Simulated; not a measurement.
# Pb4As2O6Cl4, a composed functional: a self-consistent calculation at fixed positions

Program: an electronic-structure code (development build), plane waves with its own PAW datasets. The cell is strained, with displaced atoms. It was generated, and needn't be a real material.

## Input

Lengths are in Å, energies in eV and positions fractional. Keys for the starting density, mixing and convergence are left out.

```yaml
crystal:
  lattice:
    - [6.689487, 0.106891, 0.077283]
    - [0.092133, 5.472615, 0.149278]
    - [-0.004755, 0.2492, 9.158906]
  atoms:
    - { symbol: Pb, position: [0.298637, 0.246928, 0.432396] }
    - { symbol: Pb, position: [0.703986, 0.74527, 0.571142] }
    - { symbol: Pb, position: [0.521598, 0.246686, 0.8402] }
    - { symbol: Pb, position: [0.484501, 0.735267, 0.166736] }
    - { symbol: As, position: [0.753582, 0.248325, 0.310485] }
    - { symbol: As, position: [0.223024, 0.74251, 0.682376] }
    - { symbol: O, position: [0.734938, 0.240963, 0.12445] }
    - { symbol: O, position: [0.271047, 0.735427, 0.888813] }
    - { symbol: O, position: [0.592145, 0.005858, 0.352068] }
    - { symbol: O, position: [0.433133, 0.513076, 0.670468] }
    - { symbol: O, position: [0.38968, 0.977404, 0.654118] }
    - { symbol: O, position: [0.598821, 0.460971, 0.354657] }
    - { symbol: Cl, position: [0.249528, 0.273738, 0.088501] }
    - { symbol: Cl, position: [0.763176, 0.74758, 0.906487] }
    - { symbol: Cl, position: [0.865954, 0.258888, 0.668862] }
    - { symbol: Cl, position: [0.110208, 0.74786, 0.324324] }
kpoints:
  mp_grid: { grid: [3, 4, 2], shift: [0.0, 0.0, 0.0] }
magnetization:
  spin_polarized: false
scf:
  occupations: { method: fermi_dirac }
  lower_state_search: "off"
hamiltonian:
  pseudopotentials: { kind: paw }
  xc:
    exchange: { pbe: { weight: 1.0, kappa: 1.276, mu: 0.2348 } }
    correlation: pbe
basis:
  ecutwfc: 420
```

## Result

- Free energy: -65280.8104 eV per cell, -4080.0506 eV per atom (its zero depends on the PAW datasets)
- Energy extrapolated to zero smearing: -65280.6521 eV per cell
- Valence electrons: 150
- k-points at the start of the run: 14
- Spin: not polarised

Electrons near each atom are the smooth valence density's integral over a sphere (radii in Å: Pb 1.40, As 1.40, O 0.95, Cl 1.28). The spheres may overlap, only waves up to 11 Å⁻¹ are summed, and the values aren't ionic charges.

| Atom | Electrons |
|---|---|
| Pb 1 | 11.80 |
| Pb 2 | 11.82 |
| Pb 3 | 11.86 |
| Pb 4 | 11.78 |
| As 5 | 16.15 |
| As 6 | 14.89 |
| O 7 | 5.63 |
| O 8 | 5.46 |
| O 9 | 5.75 |
| O 10 | 5.73 |
| O 11 | 5.75 |
| O 12 | 5.92 |
| Cl 13 | 6.14 |
| Cl 14 | 6.14 |
| Cl 15 | 6.21 |
| Cl 16 | 6.19 |

Long-wave Fourier components of the smooth valence density, as its integral over the cell times exp(-iG·r), in electrons:

| h k l | d, Å | Re | Im |
|---|---|---|---|
| 0 0 1 | 9.148 | -20.5 | 0.06 |
| 1 0 0 | 6.687 | -38.8 | 1.87 |
| 0 1 0 | 5.464 | -2.72 | -0.30 |
| 1 0 1 | 5.423 | 15.9 | 0.06 |
| 1 0 -1 | 5.374 | -16.7 | -1.58 |
| 0 1 1 | 4.807 | -20.8 | -0.86 |
| 0 1 -1 | 4.583 | 18.1 | 0.61 |
| 0 0 2 | 4.574 | -21.1 | -0.07 |
| 1 1 0 | 4.300 | 16.8 | 3.25 |
| 1 -1 0 | 4.165 | -14.9 | -2.48 |
| 1 1 1 | 3.967 | -1.55 | 1.16 |
| 1 -1 -1 | 3.842 | -11.6 | 2.31 |
| 1 1 -1 | 3.821 | 10.6 | 1.94 |
| 1 0 2 | 3.792 | -2.00 | -3.30 |

This state isn't known to be the ground state.
